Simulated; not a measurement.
# B6Si, r2SCAN: a self-consistent calculation at fixed positions

Program: an electronic-structure code (development build), plane waves with its own PAW datasets. The cell is a known structure type with other elements put in, at an estimated volume, with no exact symmetry. It was generated, and needn't be a real material.

## Input

Lengths are in Å, energies in eV and positions fractional. Keys for the starting density, mixing and convergence are left out.

```yaml
crystal:
  lattice:
    - [4.15901244, 0.0696038, -0.02565467]
    - [0.0696038, 4.22812516, -0.06302852]
    - [-0.02565467, -0.06302852, 4.16161028]
  atoms:
    - { symbol: B, position: [0.214038, 0.459966, 0.484231] }
    - { symbol: B, position: [0.486708, 0.231993, 0.496261] }
    - { symbol: B, position: [0.784122, 0.497242, 0.500472] }
    - { symbol: B, position: [0.525043, 0.786909, 0.513875] }
    - { symbol: B, position: [0.50166, 0.513061, 0.215798] }
    - { symbol: B, position: [0.501413, 0.495746, 0.772861] }
    - { symbol: Si, position: [0.955878, 0.032197, 0.998386] }
kpoints:
  mp_grid: { grid: [4, 4, 4], shift: [0.5, 0.0, 0.0] }
magnetization:
  spin_polarized: false
scf:
  occupations: { method: fermi_dirac }
  lower_state_search: "off"
hamiltonian:
  pseudopotentials: { kind: paw }
  xc: r2scan
basis:
  ecutwfc: 500
```

## Result

- Free energy: -1572.9642 eV per cell, -224.7092 eV per atom (its zero depends on the PAW datasets)
- Energy extrapolated to zero smearing: -1572.9632 eV per cell
- Valence electrons: 22
- k-points at the start of the run: 32
- Spin: not polarised

Electrons near each atom are the smooth valence density's integral over a sphere (radii in Å: B 1.15, Si 1.40). The spheres may overlap, only waves up to 11 Å⁻¹ are summed, and the values aren't ionic charges.

| Atom | Electrons |
|---|---|
| B 1 | 3.73 |
| B 2 | 3.94 |
| B 3 | 3.79 |
| B 4 | 3.51 |
| B 5 | 3.64 |
| B 6 | 3.77 |
| Si 7 | 2.42 |

Long-wave Fourier components of the smooth valence density, as its integral over the cell times exp(-iG·r), in electrons:

| h k l | d, Å | Re | Im |
|---|---|---|---|
| 0 1 0 | 4.225 | -5.73 | -0.86 |
| 0 0 1 | 4.160 | -5.67 | -0.02 |
| 1 0 0 | 4.157 | -5.55 | 0.67 |
| 1 1 0 | 3.013 | 2.05 | -0.08 |
| 0 1 -1 | 3.009 | 2.76 | 0.19 |
| 1 0 -1 | 2.958 | 2.64 | 0.25 |
| 1 0 1 | 2.924 | 2.27 | -0.04 |
| 0 1 1 | 2.921 | 2.52 | 0.46 |
| 1 -1 0 | 2.916 | 3.02 | 0.38 |
| 1 1 -1 | 2.475 | 1.95 | -0.04 |
| 1 1 1 | 2.407 | 1.92 | 0.06 |
| 1 -1 1 | 2.402 | 0.92 | 0.20 |
| 1 -1 -1 | 2.374 | 0.66 | 0.14 |
| 0 2 0 | 2.112 | 1.40 | 0.42 |

This state isn't known to be the ground state.
